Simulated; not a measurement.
# Gd3Ag3Ge3Se4Si2, PBE: a self-consistent calculation at fixed positions

Program: an electronic-structure code (development build), plane waves with its own PAW datasets. The cell is a stack of two films. It was generated, and needn't be a real material.

## Input

Lengths are in Å, energies in eV and positions fractional. Keys for the starting density, mixing and convergence are left out.

```yaml
crystal:
  lattice:
    - [6.740364, -0.012631, 0.137804]
    - [-3.172454, -5.835878, -0.140271]
    - [0.191592, 0.123179, 9.199138]
  atoms:
    - { symbol: Gd, position: [0.37156, 0.788436, 0.122413] }
    - { symbol: Gd, position: [0.990593, 0.028427, 0.146015] }
    - { symbol: Gd, position: [0.778039, 0.391802, 0.131042] }
    - { symbol: Ag, position: [0.378717, 0.137867, 0.33708] }
    - { symbol: Ag, position: [0.624165, 0.636909, 0.382365] }
    - { symbol: Ag, position: [0.15558, 0.387146, 0.402601] }
    - { symbol: Ge, position: [0.69047, 0.085165, 0.374008] }
    - { symbol: Ge, position: [0.04722, 0.685914, 0.396148] }
    - { symbol: Ge, position: [0.35859, 0.373844, 0.085176] }
    - { symbol: Se, position: [0.067103, 0.374787, 0.80609] }
    - { symbol: Se, position: [0.78691, 0.006563, 0.640296] }
    - { symbol: Se, position: [0.115607, 0.908977, 0.849739] }
    - { symbol: Se, position: [0.753108, 0.507343, 0.590265] }
    - { symbol: Si, position: [0.600486, 0.019237, 0.855287] }
    - { symbol: Si, position: [0.335828, 0.385401, 0.62666] }
kpoints:
  mp_grid: { grid: [3, 3, 2], shift: [0.0, 0.0, 0.0] }
magnetization:
  spin_polarized: false
scf:
  occupations: { method: fermi_dirac }
  lower_state_search: "off"
hamiltonian:
  pseudopotentials: { kind: paw }
  xc: pbe
basis:
  ecutwfc: 420
```

## Result

- Free energy: -86778.4765 eV per cell, -5785.2318 eV per atom (its zero depends on the PAW datasets)
- Energy extrapolated to zero smearing: -86777.1819 eV per cell
- Valence electrons: 225
- k-points at the start of the run: 10
- Spin: not polarised

Electrons near each atom are the smooth valence density's integral over a sphere (radii in Å: Gd 1.40, Ag 1.40, Ge 1.40, Se 1.40, Si 1.40). The spheres may overlap, only waves up to 11 Å⁻¹ are summed, and the values aren't ionic charges.

| Atom | Electrons |
|---|---|
| Gd 1 | 15.92 |
| Gd 2 | 16.00 |
| Gd 3 | 15.90 |
| Ag 4 | 18.27 |
| Ag 5 | 18.18 |
| Ag 6 | 18.26 |
| Ge 7 | 13.00 |
| Ge 8 | 12.92 |
| Ge 9 | 12.99 |
| Se 10 | 14.87 |
| Se 11 | 14.93 |
| Se 12 | 14.74 |
| Se 13 | 14.99 |
| Si 14 | 3.02 |
| Si 15 | 3.12 |

Long-wave Fourier components of the smooth valence density, as its integral over the cell times exp(-iG·r), in electrons:

| h k l | d, Å | Re | Im |
|---|---|---|---|
| 0 0 1 | 9.191 | -21.1 | -47.7 |
| 1 0 0 | 5.927 | 15.5 | 1.29 |
| 0 1 0 | 5.840 | -6.37 | -16.8 |
| 1 -1 0 | 5.742 | 6.60 | 3.25 |
| 1 0 1 | 5.036 | -3.71 | -0.51 |
| 0 1 -1 | 4.989 | 19.0 | -5.44 |
| 1 -1 1 | 4.981 | -11.4 | -3.27 |
| 1 0 -1 | 4.928 | 14.9 | -53.2 |
| 0 1 1 | 4.872 | 9.21 | 1.91 |
| 1 -1 -1 | 4.766 | 5.33 | -0.55 |
| 0 0 2 | 4.596 | -8.12 | 12.3 |
| 1 -1 2 | 3.677 | 9.99 | -7.57 |
| 1 0 2 | 3.674 | 21.5 | 11.1 |
| 0 1 -2 | 3.659 | -17.6 | 6.71 |

This state isn't known to be the ground state.
